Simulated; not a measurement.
# Br4Be2F6CdPt, r2SCAN: a self-consistent calculation at fixed positions

Program: an electronic-structure code (development build), plane waves with its own PAW datasets. The cell is a stack of two films. It was generated, and needn't be a real material.

## Input

Lengths are in Å, energies in eV and positions fractional. Keys for the starting density, mixing and convergence are left out.

```yaml
crystal:
  lattice:
    - [5.123979, 0.114091, -0.067237]
    - [-2.679645, -5.540164, 0.109153]
    - [-0.125697, -0.13693, 9.49325]
  atoms:
    - { symbol: Br, position: [0.430523, 0.43988, 0.323806] }
    - { symbol: Br, position: [0.15813, 0.910427, 0.224302] }
    - { symbol: Br, position: [0.720644, 0.089549, 0.448106] }
    - { symbol: Br, position: [0.83578, 0.282487, 0.103749] }
    - { symbol: Be, position: [0.534838, 0.169149, 0.252099] }
    - { symbol: Be, position: [0.051378, 0.164447, 0.277155] }
    - { symbol: F, position: [0.152139, 0.32855, 0.811557] }
    - { symbol: F, position: [0.700497, 0.371502, 0.917746] }
    - { symbol: F, position: [0.623822, 0.213284, 0.674903] }
    - { symbol: F, position: [0.697533, 0.699196, 0.738407] }
    - { symbol: F, position: [0.127492, 0.601439, 0.632207] }
    - { symbol: F, position: [0.23665, 0.760445, 0.867714] }
    - { symbol: Cd, position: [0.277416, 0.161894, 0.9594] }
    - { symbol: Pt, position: [0.924683, 0.467246, 0.765903] }
kpoints:
  mp_grid: { grid: [4, 4, 2], shift: [0.5, 0.0, 0.0] }
magnetization:
  spin_polarized: false
scf:
  occupations: { method: fermi_dirac }
  lower_state_search: "off"
hamiltonian:
  pseudopotentials: { kind: paw }
  xc: r2scan
basis:
  ecutwfc: 500
```

## Result

- Free energy: -37015.0000 eV per cell, -2643.9286 eV per atom (its zero depends on the PAW datasets)
- Energy extrapolated to zero smearing: -37014.9989 eV per cell
- Valence electrons: 112
- k-points at the start of the run: 16
- Spin: not polarised

Electrons near each atom are the smooth valence density's integral over a sphere (radii in Å: Br 1.40, Be 1.31, F 0.96, Cd 1.40, Pt 1.40). The spheres may overlap, only waves up to 11 Å⁻¹ are summed, and the values aren't ionic charges.

| Atom | Electrons |
|---|---|
| Br 1 | 6.33 |
| Br 2 | 6.42 |
| Br 3 | 6.19 |
| Br 4 | 6.49 |
| Be 5 | 3.12 |
| Be 6 | 2.80 |
| F 7 | 6.93 |
| F 8 | 7.02 |
| F 9 | 6.78 |
| F 10 | 6.61 |
| F 11 | 7.09 |
| F 12 | 6.69 |
| Cd 13 | 18.75 |
| Pt 14 | 19.16 |

Long-wave Fourier components of the smooth valence density, as its integral over the cell times exp(-iG·r), in electrons:

| h k l | d, Å | Re | Im |
|---|---|---|---|
| 0 0 1 | 9.488 | 21.6 | 33.2 |
| 0 1 0 | 5.478 | -14.2 | -27.1 |
| 0 1 1 | 4.801 | 3.91 | -38.4 |
| 0 0 2 | 4.744 | -16.7 | 15.7 |
| 1 -1 0 | 4.716 | -15.9 | -17.2 |
| 0 1 -1 | 4.689 | 2.44 | 6.80 |
| 1 0 0 | 4.563 | 9.27 | -6.57 |
| 1 -1 -1 | 4.284 | 3.71 | 0.87 |
| 1 -1 1 | 4.165 | 12.3 | -32.5 |
| 1 0 -1 | 4.130 | 6.30 | -26.7 |
| 1 0 1 | 4.094 | -1.52 | -4.55 |
| 0 1 2 | 3.636 | 27.9 | -13.0 |
| 0 1 -2 | 3.538 | 12.9 | -11.5 |
| 1 -1 -2 | 3.405 | 6.96 | -14.4 |

This state isn't known to be the ground state.
